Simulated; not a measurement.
# Mn4Y2, r2SCAN: a self-consistent calculation at fixed positions

Program: an electronic-structure code (development build), plane waves with its own PAW datasets. The cell is a slab in vacuum. It was generated, and needn't be a real material.

## Input

Lengths are in Å, energies in eV and positions fractional. Keys for the starting density, mixing and convergence are left out.

```yaml
crystal:
  lattice:
    - [5.47773, 0.0, 0.0]
    - [2.632275, -4.84712, 0.0]
    - [0.0, 0.0, 14.224838]
  atoms:
    - { symbol: Mn, position: [0.678468, 0.70108, 0.068584] }
    - { symbol: Mn, position: [0.603584, 0.262643, 0.064766] }
    - { symbol: Mn, position: [0.910171, 0.915426, 0.213947] }
    - { symbol: Mn, position: [0.187096, 0.734378, 0.054217] }
    - { symbol: "Y", position: [0.158945, 0.230443, 0.171435] }
    - { symbol: "Y", position: [0.468741, 0.540483, 0.253391] }
kpoints:
  mp_grid: { grid: [4, 4, 1], shift: [0.5, 0.0, 0.0] }
magnetization:
  spin_polarized: false
scf:
  occupations: { method: fermi_dirac }
  lower_state_search: "off"
hamiltonian:
  pseudopotentials: { kind: paw }
  xc: r2scan
basis:
  ecutwfc: 500
```

## Result

- Free energy: -23321.9745 eV per cell, -3886.9957 eV per atom (its zero depends on the PAW datasets)
- Energy extrapolated to zero smearing: -23321.6673 eV per cell
- Valence electrons: 82
- k-points at the start of the run: 8
- Spin: not polarised

Electrons near each atom are the smooth valence density's integral over a sphere (radii in Å: Mn 1.40, Y 1.40). The spheres may overlap, only waves up to 11 Å⁻¹ are summed, and the values aren't ionic charges.

| Atom | Electrons |
|---|---|
| Mn 1 | 14.11 |
| Mn 2 | 14.17 |
| Mn 3 | 14.22 |
| Mn 4 | 14.15 |
| Y 5 | 8.87 |
| Y 6 | 8.85 |

Long-wave Fourier components of the smooth valence density, as its integral over the cell times exp(-iG·r), in electrons:

| h k l | d, Å | Re | Im |
|---|---|---|---|
| 0 0 1 | 14.225 | 48.9 | -51.0 |
| 0 0 2 | 7.112 | 2.33 | -43.2 |
| 0 1 0 | 4.847 | -1.62 | 12.8 |
| 1 0 0 | 4.814 | -3.24 | 6.23 |
| 0 0 3 | 4.742 | -1.29 | -16.8 |
| 1 1 0 | 4.724 | 18.0 | 12.7 |
| 0 1 1 | 4.588 | 3.10 | 7.25 |
| 0 1 -1 | 4.588 | -8.49 | 10.8 |
| 1 0 1 | 4.560 | -1.92 | 2.78 |
| 1 0 -1 | 4.560 | -8.64 | 6.95 |
| 1 1 1 | 4.483 | 16.6 | -4.72 |
| 1 1 -1 | 4.483 | -0.05 | 17.8 |
| 0 1 2 | 4.005 | -2.59 | 3.85 |
| 0 1 -2 | 4.005 | -11.7 | 6.07 |

This state isn't known to be the ground state.
